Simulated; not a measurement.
# Pt4Zr4P4, a composed functional: a self-consistent calculation at fixed positions

Program: an electronic-structure code (development build), plane waves with its own PAW datasets. The cell is a known structure type with other elements put in, at an estimated volume, with no exact symmetry. It was generated, and needn't be a real material.

## Input

Lengths are in Å, energies in eV and positions fractional. Keys for the starting density, mixing and convergence are left out.

```yaml
crystal:
  lattice:
    - [6.68807826, 0.02853693, 0.07896969]
    - [0.01703727, 4.01091303, -0.01030321]
    - [0.09090993, -0.01986571, 7.77347898]
  atoms:
    - { symbol: Pt, position: [0.134944, 0.236293, 0.060301] }
    - { symbol: Pt, position: [0.365197, 0.747651, 0.565971] }
    - { symbol: Pt, position: [0.636144, 0.242539, 0.428794] }
    - { symbol: Pt, position: [0.866915, 0.748725, 0.937428] }
    - { symbol: Zr, position: [0.018732, 0.256163, 0.685265] }
    - { symbol: Zr, position: [0.470168, 0.746315, 0.18928] }
    - { symbol: Zr, position: [0.534502, 0.247572, 0.810584] }
    - { symbol: Zr, position: [0.97568, 0.747853, 0.322417] }
    - { symbol: P, position: [0.251062, 0.257242, 0.373663] }
    - { symbol: P, position: [0.235425, 0.734588, 0.879633] }
    - { symbol: P, position: [0.749611, 0.249651, 0.12864] }
    - { symbol: P, position: [0.747027, 0.751939, 0.619205] }
kpoints:
  mp_grid: { grid: [3, 5, 3], shift: [0.5, 0.5, 0.5] }
magnetization:
  spin_polarized: false
scf:
  occupations: { method: fermi_dirac }
  lower_state_search: "off"
hamiltonian:
  pseudopotentials: { kind: paw }
  xc: { exchange: slater, correlation: lyp }
basis:
  ecutwfc: 420
```

## Result

- Free energy: -67541.7309 eV per cell, -5628.4776 eV per atom (its zero depends on the PAW datasets)
- Energy extrapolated to zero smearing: -67541.5847 eV per cell
- Valence electrons: 140
- k-points at the start of the run: 23
- Spin: not polarised

Electrons near each atom are the smooth valence density's integral over a sphere (radii in Å: Pt 1.40, Zr 1.40, P 1.39). The spheres may overlap, only waves up to 11 Å⁻¹ are summed, and the values aren't ionic charges.

| Atom | Electrons |
|---|---|
| Pt 1 | 17.09 |
| Pt 2 | 17.06 |
| Pt 3 | 17.12 |
| Pt 4 | 17.09 |
| Zr 5 | 10.00 |
| Zr 6 | 9.99 |
| Zr 7 | 9.95 |
| Zr 8 | 10.00 |
| P 9 | 4.72 |
| P 10 | 4.76 |
| P 11 | 4.75 |
| P 12 | 4.75 |

Long-wave Fourier components of the smooth valence density, as its integral over the cell times exp(-iG·r), in electrons:

| h k l | d, Å | Re | Im |
|---|---|---|---|
| 0 0 1 | 7.772 | -0.45 | -0.35 |
| 1 0 0 | 6.686 | 0.72 | 0.63 |
| 1 0 1 | 5.129 | 22.3 | 0.51 |
| 1 0 -1 | 5.011 | 22.5 | -1.30 |
| 0 1 0 | 4.011 | 0.63 | 0.07 |
| 0 0 2 | 3.886 | 15.3 | 1.31 |
| 0 1 -1 | 3.572 | 1.13 | 0.23 |
| 0 1 1 | 3.557 | -0.01 | -1.27 |
| 1 1 0 | 3.453 | 1.10 | 0.30 |
| 1 -1 0 | 3.426 | -1.00 | -0.02 |
| 1 0 2 | 3.395 | -18.7 | -0.28 |
| 2 0 0 | 3.343 | 10.5 | -0.29 |
| 1 0 -2 | 3.326 | 22.6 | -1.53 |
| 1 1 1 | 3.164 | -23.0 | -1.52 |

This state isn't known to be the ground state.
